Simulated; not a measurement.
# Cr3Te4, r2SCAN: a self-consistent calculation at fixed positions

Program: an electronic-structure code (development build), plane waves with its own PAW datasets. The cell is a known structure type with other elements put in, at an estimated volume. It was generated, and needn't be a real material.

## Input

Lengths are in Å, energies in eV and positions fractional. Keys for the starting density, mixing and convergence are left out.

```yaml
crystal:
  lattice:
    - [0.0, 3.81633, 0.0]
    - [6.339026, 0.0, 0.0]
    - [-3.00527, 1.908165, -6.272307]
  atoms:
    - { symbol: Cr, position: [0.0, 0.0, 0.0] }
    - { symbol: Cr, position: [0.263, 0.725, 0.474] }
    - { symbol: Cr, position: [0.737, 0.275, 0.526] }
    - { symbol: Te, position: [0.3635, 0.9915, 0.273] }
    - { symbol: Te, position: [0.6365, 0.0085, 0.727] }
    - { symbol: Te, position: [0.876, 0.444, 0.248] }
    - { symbol: Te, position: [0.124, 0.556, 0.752] }
kpoints:
  mp_grid: { grid: [5, 3, 3], shift: [0.5, 0.5, 0.0] }
magnetization:
  spin_polarized: false
scf:
  occupations: { method: fermi_dirac }
  lower_state_search: "off"
hamiltonian:
  pseudopotentials: { kind: paw }
  xc: r2scan
basis:
  ecutwfc: 500
```

## Result

- Free energy: -38124.8962 eV per cell, -5446.4137 eV per atom (its zero depends on the PAW datasets)
- Energy extrapolated to zero smearing: -38124.7128 eV per cell
- Valence electrons: 106
- k-points at the start of the run: 23
- Spin: not polarised

Electrons near each atom are the smooth valence density's integral over a sphere (radii in Å: Cr 1.40, Te 1.40). The spheres may overlap, only waves up to 11 Å⁻¹ are summed, and the values aren't ionic charges.

| Atom | Electrons |
|---|---|
| Cr 1 | 13.40 |
| Cr 2 | 13.49 |
| Cr 3 | 13.49 |
| Te 4 | 14.28 |
| Te 5 | 14.28 |
| Te 6 | 14.29 |
| Te 7 | 14.29 |

Long-wave Fourier components of the smooth valence density, as its integral over the cell times exp(-iG·r), in electrons:

| h k l | d, Å | Re | Im |
|---|---|---|---|
| 0 0 1 | 6.272 | -15.9 | 0.00 |
| 0 1 0 | 5.717 | 10.0 | 0.00 |
| 0 1 -1 | 5.598 | 15.7 | 0.00 |
| 1 0 0 | 3.651 | 10.0 | 0.00 |
| 1 0 1 | 3.651 | 10.0 | 0.00 |
| 0 1 1 | 3.533 | 7.40 | 0.00 |
| 0 1 -2 | 3.449 | 13.8 | 0.00 |
| 1 1 0 | 3.269 | 8.81 | 0.00 |
| 1 -1 1 | 3.269 | 8.81 | 0.00 |
| 0 2 -1 | 3.168 | 11.5 | 0.00 |
| 0 0 2 | 3.136 | -10.2 | 0.00 |
| 1 1 1 | 2.915 | -38.0 | 0.00 |
| 1 -1 0 | 2.915 | -38.0 | 0.00 |
| 1 1 -1 | 2.883 | 23.0 | 0.00 |

This state isn't known to be the ground state.
